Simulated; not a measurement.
# GdIr3, r2SCAN: a self-consistent calculation at fixed positions

Program: an electronic-structure code (development build), plane waves with its own PAW datasets. The cell is a known structure type with other elements put in, then strained and with its atoms displaced. It was generated, and needn't be a real material.

## Input

Lengths are in Å, energies in eV and positions fractional. Keys for the starting density, mixing and convergence are left out.

```yaml
crystal:
  lattice:
    - [4.179475, -0.105182, -0.040818]
    - [-0.105182, 4.029934, 0.054483]
    - [-0.040818, 0.054483, 4.376986]
  atoms:
    - { symbol: Gd, position: [0.979409, 0.994689, 0.01674] }
    - { symbol: Ir, position: [0.982252, 0.486007, 0.485394] }
    - { symbol: Ir, position: [0.501751, 0.003609, 0.487776] }
    - { symbol: Ir, position: [0.502398, 0.535962, 0.010315] }
kpoints:
  mp_grid: { grid: [4, 5, 4], shift: [0.0, 0.0, 0.0] }
magnetization:
  spin_polarized: false
scf:
  occupations: { method: tetrahedron }
hamiltonian:
  pseudopotentials: { kind: paw }
  xc: r2scan
basis:
  ecutwfc: 500
```

## Result

- Free energy: -45184.5252 eV per cell, -11296.1313 eV per atom (its zero depends on the PAW datasets)
- Valence electrons: 69
- k-points at the start of the run: 42
- Spin: not polarised

Electrons near each atom are the smooth valence density's integral over a sphere (radii in Å: Gd 1.40, Ir 1.40). The spheres may overlap, only waves up to 11 Å⁻¹ are summed, and the values aren't ionic charges.

| Atom | Electrons |
|---|---|
| Gd 1 | 16.07 |
| Ir 2 | 15.83 |
| Ir 3 | 15.82 |
| Ir 4 | 15.86 |

Long-wave Fourier components of the smooth valence density, as its integral over the cell times exp(-iG·r), in electrons:

| h k l | d, Å | Re | Im |
|---|---|---|---|
| 0 0 1 | 4.375 | 0.50 | -4.49 |
| 1 0 0 | 4.175 | 0.29 | 3.48 |
| 0 1 0 | 4.025 | 0.83 | 1.87 |
| 1 0 -1 | 3.048 | 0.20 | 0.90 |
| 0 1 1 | 3.000 | 0.77 | 3.37 |
| 1 0 1 | 2.994 | 0.75 | -0.31 |
| 1 -1 0 | 2.974 | 0.28 | 2.73 |
| 0 1 -1 | 2.926 | 0.61 | 3.94 |
| 1 1 0 | 2.827 | 0.35 | -2.18 |
| 1 -1 -1 | 2.497 | 32.3 | 2.87 |
| 1 -1 1 | 2.424 | 31.4 | 2.63 |
| 1 1 1 | 2.380 | 30.1 | 0.69 |
| 1 1 -1 | 2.368 | 30.1 | 0.82 |
| 0 0 2 | 2.188 | 26.9 | -0.22 |

This state isn't known to be the ground state.
